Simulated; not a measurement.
# O12Pb4Te2Mg2, PBE: a self-consistent calculation at fixed positions

Program: an electronic-structure code (development build), plane waves with its own PAW datasets. The cell is a slab in vacuum. It was generated, and needn't be a real material.

## Input

Lengths are in Å, energies in eV and positions fractional. Keys for the starting density, mixing and convergence are left out.

```yaml
crystal:
  lattice:
    - [5.700524, 0.0, 0.0]
    - [2.836176, 4.905008, 0.0]
    - [0.0, 0.0, 19.589156]
  atoms:
    - { symbol: O, position: [0.380517, 0.877692, 0.092119] }
    - { symbol: O, position: [0.717211, 0.237798, 0.325964] }
    - { symbol: O, position: [0.564853, 0.585575, 0.204728] }
    - { symbol: O, position: [0.863549, 0.954609, 0.435148] }
    - { symbol: O, position: [0.006378, 0.583611, 0.199503] }
    - { symbol: O, position: [0.358037, 0.936627, 0.441548] }
    - { symbol: O, position: [0.851853, 0.882072, 0.090895] }
    - { symbol: O, position: [0.177136, 0.237454, 0.325027] }
    - { symbol: O, position: [0.869099, 0.41901, 0.088916] }
    - { symbol: O, position: [0.184132, 0.772279, 0.329069] }
    - { symbol: O, position: [0.545498, 0.05358, 0.206825] }
    - { symbol: O, position: [0.860641, 0.415725, 0.444922] }
    - { symbol: Pb, position: [0.348983, 0.390384, 0.088778] }
    - { symbol: Pb, position: [0.703106, 0.744482, 0.323637] }
    - { symbol: Pb, position: [0.032822, 0.060719, 0.202477] }
    - { symbol: Pb, position: [0.351729, 0.438515, 0.44501] }
    - { symbol: Te, position: [0.70327, 0.719312, 0.150421] }
    - { symbol: Te, position: [0.028457, 0.089408, 0.382778] }
    - { symbol: Mg, position: [0.043263, 0.045852, 0.023303] }
    - { symbol: Mg, position: [0.350833, 0.415907, 0.266877] }
kpoints:
  mp_grid: { grid: [4, 4, 1], shift: [0.0, 0.0, 0.0] }
magnetization:
  spin_polarized: false
scf:
  occupations: { method: fermi_dirac }
  lower_state_search: "off"
hamiltonian:
  pseudopotentials: { kind: paw }
  xc: pbe
basis:
  ecutwfc: 420
```

## Result

- Free energy: -72232.6312 eV per cell, -3611.6316 eV per atom (its zero depends on the PAW datasets)
- Energy extrapolated to zero smearing: -72232.5190 eV per cell
- Valence electrons: 180
- k-points at the start of the run: 10
- Spin: not polarised

Electrons near each atom are the smooth valence density's integral over a sphere (radii in Å: O 0.95, Pb 1.40, Te 1.40, Mg 1.40). The spheres may overlap, only waves up to 11 Å⁻¹ are summed, and the values aren't ionic charges.

| Atom | Electrons |
|---|---|
| O 1 | 5.69 |
| O 2 | 5.74 |
| O 3 | 5.90 |
| O 4 | 5.71 |
| O 5 | 5.85 |
| O 6 | 5.54 |
| O 7 | 5.70 |
| O 8 | 5.79 |
| O 9 | 5.72 |
| O 10 | 5.76 |
| O 11 | 5.69 |
| O 12 | 5.52 |
| Pb 13 | 11.74 |
| Pb 14 | 11.76 |
| Pb 15 | 11.76 |
| Pb 16 | 11.67 |
| Te 17 | 16.12 |
| Te 18 | 15.74 |
| Mg 19 | 8.82 |
| Mg 20 | 9.30 |

Long-wave Fourier components of the smooth valence density, as its integral over the cell times exp(-iG·r), in electrons:

| h k l | d, Å | Re | Im |
|---|---|---|---|
| 0 0 1 | 19.589 | -2.01 | -121 |
| 0 0 2 | 9.795 | -10.7 | 0.32 |
| 0 0 3 | 6.530 | -4.89 | -42.3 |
| 1 0 0 | 4.935 | 11.9 | -0.48 |
| 1 1 0 | 4.923 | 4.41 | -8.08 |
| 0 1 0 | 4.905 | 6.69 | -0.97 |
| 0 0 4 | 4.897 | -19.7 | 6.60 |
| 1 0 1 | 4.785 | 2.78 | 1.25 |
| 1 0 -1 | 4.785 | -5.16 | 10.4 |
| 1 1 1 | 4.774 | -13.5 | 0.45 |
| 1 1 -1 | 4.774 | -3.35 | -4.30 |
| 0 1 1 | 4.758 | 3.36 | 7.00 |
| 0 1 -1 | 4.758 | -3.19 | 11.1 |
| 1 0 2 | 4.407 | 16.4 | 1.25 |

This state isn't known to be the ground state.
